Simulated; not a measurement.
# Si4Pb4La2, a composed functional: a self-consistent calculation at fixed positions

Program: an electronic-structure code (development build), plane waves with its own PAW datasets. The cell is a known structure type with other elements put in, at an estimated volume. It was generated, and needn't be a real material.

## Input

Lengths are in Å, energies in eV and positions fractional. Keys for the starting density, mixing and convergence are left out.

```yaml
crystal:
  lattice:
    - [0.0, 4.586569, 0.0]
    - [4.686858, 0.0, 0.0]
    - [2.343429, 2.293285, -11.639143]
  atoms:
    - { symbol: Si, position: [0.606, 0.356, 0.288] }
    - { symbol: Si, position: [0.394, 0.644, 0.712] }
    - { symbol: Pb, position: [0.9629, 0.7129, 0.5742] }
    - { symbol: Pb, position: [0.0371, 0.2871, 0.4258] }
    - { symbol: Pb, position: [0.4619, 0.2119, 0.5762] }
    - { symbol: Pb, position: [0.5381, 0.7881, 0.4238] }
    - { symbol: La, position: [0.165, 0.915, 0.17] }
    - { symbol: La, position: [0.835, 0.085, 0.83] }
    - { symbol: Si, position: [0.716, 0.466, 0.068] }
    - { symbol: Si, position: [0.284, 0.534, 0.932] }
kpoints:
  mp_grid: { grid: [4, 4, 2], shift: [0.0, 0.5, 0.5] }
magnetization:
  spin_polarized: false
scf:
  occupations: { method: gaussian, width: 0.2524 }
  lower_state_search: "off"
hamiltonian:
  pseudopotentials: { kind: paw }
  xc: { exchange: { b88: 0.76, pbe: 0.24 }, correlation: pbe }
basis:
  ecutwfc: 420
```

## Result

- Free energy: -62844.1505 eV per cell, -6284.4150 eV per atom (its zero depends on the PAW datasets)
- Energy extrapolated to zero smearing: -62844.0494 eV per cell
- Valence electrons: 94
- k-points at the start of the run: 16
- Spin: not polarised

Electrons near each atom are the smooth valence density's integral over a sphere (radii in Å: Si 1.40, Pb 1.40, La 1.40). The spheres may overlap, only waves up to 11 Å⁻¹ are summed, and the values aren't ionic charges.

| Atom | Electrons |
|---|---|
| Si 1 | 3.24 |
| Si 2 | 3.24 |
| Pb 3 | 12.33 |
| Pb 4 | 12.33 |
| Pb 5 | 12.32 |
| Pb 6 | 12.32 |
| La 7 | 8.10 |
| La 8 | 8.10 |
| Si 9 | 3.02 |
| Si 10 | 3.02 |

Long-wave Fourier components of the smooth valence density, as its integral over the cell times exp(-iG·r), in electrons:

| h k l | d, Å | Re | Im |
|---|---|---|---|
| 0 0 1 | 11.639 | -32.6 | 0.00 |
| 0 0 2 | 5.820 | 17.1 | 0.00 |
| 0 1 0 | 4.595 | 4.23 | 0.00 |
| 0 1 1 | 4.595 | 4.23 | 0.00 |
| 1 0 1 | 4.500 | -2.15 | 0.00 |
| 1 0 0 | 4.500 | 2.16 | 0.00 |
| 0 1 2 | 4.012 | -0.15 | 0.00 |
| 0 1 -1 | 4.012 | -0.15 | 0.00 |
| 1 0 2 | 3.948 | -7.36 | 0.00 |
| 1 0 -1 | 3.948 | 7.35 | 0.00 |
| 0 0 3 | 3.880 | -13.6 | 0.00 |
| 0 1 3 | 3.303 | -8.68 | 0.00 |
| 0 1 -2 | 3.303 | -8.67 | 0.00 |
| 1 0 -2 | 3.267 | 4.85 | 0.00 |

This state isn't known to be the ground state.
